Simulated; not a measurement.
# O6Mn4, PBE +U: a self-consistent calculation at fixed positions

Program: an electronic-structure code (development build), plane waves with its own PAW datasets. The cell is a known structure type with other elements put in, at an estimated volume. It was generated, and needn't be a real material.

## Input

Lengths are in Å, energies in eV and positions fractional. Keys for the starting density, mixing and convergence are left out.

```yaml
crystal:
  lattice:
    - [5.023056, 0.0, 0.0]
    - [-2.511528, 1.450032, 4.697409]
    - [2.511528, -4.350096, 0.0]
  atoms:
    - { symbol: O, position: [0.5603, 0.75, 0.25] }
    - { symbol: O, position: [0.25, 0.75, 0.9397] }
    - { symbol: O, position: [0.9397, 0.75, 0.5603] }
    - { symbol: O, position: [0.4397, 0.25, 0.75] }
    - { symbol: O, position: [0.75, 0.25, 0.0603] }
    - { symbol: O, position: [0.0603, 0.25, 0.4397] }
    - { symbol: Mn, position: [0.34733, 0.04199, 0.34733] }
    - { symbol: Mn, position: [0.15267, 0.45801, 0.15267] }
    - { symbol: Mn, position: [0.65267, 0.95801, 0.65267] }
    - { symbol: Mn, position: [0.84733, 0.54199, 0.84733] }
kpoints:
  mp_grid: { grid: [4, 4, 4], shift: [0.0, 0.5, 0.0] }
magnetization:
  spin_polarized: true
scf:
  occupations: { method: fermi_dirac }
hamiltonian:
  pseudopotentials: { kind: paw }
  xc: pbe
  hubbard:
    projectors: all-electron-ortho-atomic
    sites:
      - { species: Mn, l: d, u_eff: 3.51 }
      - { species: O, l: p, u_eff: 0.0 }
    v: [{ species: [Mn, O], l: [d, p], v: 0.37, r_cut: 2.39 }]
basis:
  ecutwfc: 420
```

## Result

- Free energy: -18995.5511 eV per cell, -1899.5551 eV per atom (its zero depends on the PAW datasets)
- Energy extrapolated to zero smearing: -18995.5070 eV per cell
- Valence electrons: 96
- k-points at the start of the run: 32 (the crystal's symmetry wasn't imposed)
- Spin: collinear
- Total spin moment of the cell: about 16.0 μB

Electrons near each atom are the smooth valence density's integral over a sphere (radii in Å: O 0.95, Mn 1.40). The spheres may overlap, only waves up to 11 Å⁻¹ are summed, and the values aren't ionic charges. The spin moments are the program's own, from other spheres that don't overlap.

| Atom | Electrons | Spin moment, μB |
|---|---|---|
| O 1 | 5.71 | -0.08 |
| O 2 | 5.71 | -0.08 |
| O 3 | 5.71 | -0.08 |
| O 4 | 5.71 | -0.08 |
| O 5 | 5.71 | -0.08 |
| O 6 | 5.71 | -0.08 |
| Mn 7 | 14.82 | 3.56 |
| Mn 8 | 14.82 | 3.56 |
| Mn 9 | 14.82 | 3.56 |
| Mn 10 | 14.82 | 3.56 |

Long-wave Fourier components of the smooth valence density, as its integral over the cell times exp(-iG·r), in electrons:

| h k l | d, Å | Re | Im |
|---|---|---|---|
| 0 1 -1 | 3.701 | -18.1 | 0.00 |
| 1 0 1 | 3.701 | -18.1 | 0.00 |
| 1 -1 0 | 3.701 | -18.1 | 0.00 |
| 0 1 1 | 2.738 | -27.4 | 0.00 |
| 1 1 0 | 2.738 | -27.4 | 0.00 |
| 1 -2 1 | 2.738 | -27.4 | 0.00 |
| 1 0 -1 | 2.511 | 25.1 | 0.00 |
| 1 -1 2 | 2.511 | 25.1 | 0.00 |
| 2 -1 1 | 2.511 | 25.1 | 0.00 |
| 0 2 0 | 2.349 | 8.03 | 0.00 |
| 1 0 2 | 2.215 | 17.5 | 0.00 |
| 1 1 -1 | 2.215 | 17.5 | 0.00 |
| 1 -2 2 | 2.215 | -17.5 | 0.00 |
| 1 -1 -1 | 2.215 | -17.5 | 0.00 |

This state isn't known to be the ground state.
